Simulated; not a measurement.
# CaK2C2O6, LDA: a self-consistent calculation at fixed positions

Program: an electronic-structure code (development build), plane waves with its own PAW datasets. The cell is a slab in vacuum. It was generated, and needn't be a real material.

## Input

Lengths are in Å, energies in eV and positions fractional. Keys for the starting density, mixing and convergence are left out.

```yaml
crystal:
  lattice:
    - [5.342436, 0.0, 0.0]
    - [2.69278, 4.588833, 0.0]
    - [0.0, 0.0, 22.36829868]
  atoms:
    - { symbol: Ca, position: [0.790353, 0.751118, 0.55245831] }
    - { symbol: K, position: [0.116976, 0.079321, 0.45432453] }
    - { symbol: K, position: [0.770051, 0.765496, 0.38000208] }
    - { symbol: C, position: [0.452695, 0.426711, 0.48850586] }
    - { symbol: C, position: [0.139491, 0.087013, 0.61579704] }
    - { symbol: O, position: [0.597817, 0.148511, 0.48710172] }
    - { symbol: O, position: [0.594888, 0.556207, 0.48764136] }
    - { symbol: O, position: [0.176336, 0.566994, 0.48843246] }
    - { symbol: O, position: [0.01057, 0.358603, 0.6189404] }
    - { symbol: O, position: [0.423676, 0.94839, 0.61845513] }
    - { symbol: O, position: [0.011879, 0.940757, 0.61999792] }
kpoints:
  mp_grid: { grid: [4, 4, 1], shift: [0.0, 0.5, 0.0] }
magnetization:
  spin_polarized: false
scf:
  occupations: { method: fermi_dirac, width: 0.0286 }
  lower_state_search: "off"
hamiltonian:
  pseudopotentials: { kind: paw }
  xc: lda
efield:
  axis: 3
  dipole_correction: true
basis:
  ecutwfc: 420
```

## Result

- Free energy: -8585.1318 eV per cell, -780.4665 eV per atom (its zero depends on the PAW datasets)
- Energy extrapolated to zero smearing: -8585.1197 eV per cell
- Valence electrons: 72
- k-points at the start of the run: 8
- Spin: not polarised

Electrons near each atom are the smooth valence density's integral over a sphere (radii in Å: Ca 1.40, K 1.40, C 1.06, O 0.95). The spheres may overlap, only waves up to 11 Å⁻¹ are summed, and the values aren't ionic charges.

| Atom | Electrons |
|---|---|
| Ca 1 | 8.60 |
| K 2 | 7.87 |
| K 3 | 7.79 |
| C 4 | 6.17 |
| C 5 | 6.08 |
| O 6 | 5.96 |
| O 7 | 5.99 |
| O 8 | 5.96 |
| O 9 | 5.90 |
| O 10 | 5.81 |
| O 11 | 5.85 |

Long-wave Fourier components of the smooth valence density, as its integral over the cell times exp(-iG·r), in electrons:

| h k l | d, Å | Re | Im |
|---|---|---|---|
| 0 0 1 | 22.368 | -62.1 | 7.94 |
| 0 0 2 | 11.184 | 38.0 | -11.0 |
| 0 0 3 | 7.456 | -12.4 | 6.88 |
| 0 0 4 | 5.592 | -2.67 | 2.74 |
| 1 1 0 | 4.627 | -8.41 | -3.54 |
| 1 0 0 | 4.608 | 6.17 | 4.39 |
| 0 1 0 | 4.589 | 6.33 | 7.33 |
| 1 1 1 | 4.531 | 11.1 | 1.35 |
| 1 1 -1 | 4.531 | 0.68 | 1.59 |
| 1 0 1 | 4.513 | 0.94 | 0.78 |
| 1 0 -1 | 4.513 | -8.12 | -8.32 |
| 0 1 1 | 4.495 | -1.21 | -1.07 |
| 0 1 -1 | 4.495 | -5.84 | -10.4 |
| 0 0 5 | 4.474 | 3.02 | -13.0 |

This state isn't known to be the ground state.
